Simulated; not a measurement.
# Ag2InLa, a composed functional: a self-consistent calculation at fixed positions

Program: an electronic-structure code (development build), plane waves with its own PAW datasets. The cell matches entry 1509645 of the Crystallography Open Database, at 0.971 times its volume per atom.

## Input

Lengths are in Å, energies in eV and positions fractional. Keys for the starting density, mixing and convergence are left out.

```yaml
crystal:
  lattice:
    - [0.0, 3.542621, 3.542621]
    - [3.542621, 0.0, 3.542621]
    - [3.542621, 3.542621, 0.0]
  atoms:
    - { symbol: Ag, position: [0.25, 0.25, 0.25] }
    - { symbol: Ag, position: [0.75, 0.75, 0.75] }
    - { symbol: In, position: [0.0, 0.0, 0.0] }
    - { symbol: La, position: [0.5, 0.5, 0.5] }
kpoints:
  mp_grid: { grid: [5, 5, 5], shift: [0.0, 0.0, 0.0] }
magnetization:
  spin_polarized: false
scf:
  occupations: { method: methfessel_paxton, width: 0.0227 }
  lower_state_search: "off"
hamiltonian:
  pseudopotentials: { kind: paw }
  xc: { exchange: r2scan, correlation: pbe }
basis:
  ecutwfc: 500
```

## Result

- Free energy: -27084.0789 eV per cell, -6771.0197 eV per atom (its zero depends on the PAW datasets)
- Energy extrapolated to zero smearing: -27084.0789 eV per cell
- Valence electrons: 62
- k-points at the start of the run: 10
- Spin: not polarised

Electrons near each atom are the smooth valence density's integral over a sphere (radii in Å: Ag 1.40, In 1.40, La 1.40). The spheres may overlap, only waves up to 11 Å⁻¹ are summed, and the values aren't ionic charges.

| Atom | Electrons |
|---|---|
| Ag 1 | 18.15 |
| Ag 2 | 18.15 |
| In 3 | 11.47 |
| La 4 | 8.27 |

Long-wave Fourier components of the smooth valence density, as its integral over the cell times exp(-iG·r), in electrons:

| h k l | d, Å | Re | Im |
|---|---|---|---|
| 0 0 1 | 4.091 | 3.41 | 0.00 |
| 0 1 0 | 4.091 | 3.41 | 0.00 |
| 1 0 0 | 4.091 | 3.41 | 0.00 |
| 1 1 1 | 4.091 | 3.41 | 0.00 |
| 0 1 1 | 3.543 | -14.4 | 0.00 |
| 1 0 1 | 3.543 | -14.4 | 0.00 |
| 1 1 0 | 3.543 | -14.4 | 0.00 |
| 0 1 -1 | 2.505 | 30.7 | 0.00 |
| 1 0 -1 | 2.505 | 30.7 | 0.00 |
| 1 1 2 | 2.505 | 30.7 | 0.00 |
| 1 2 1 | 2.505 | 30.7 | 0.00 |
| 1 -1 0 | 2.505 | 30.7 | 0.00 |
| 2 1 1 | 2.505 | 30.7 | 0.00 |
| 1 2 2 | 2.136 | 3.41 | 0.00 |

This state isn't known to be the ground state.
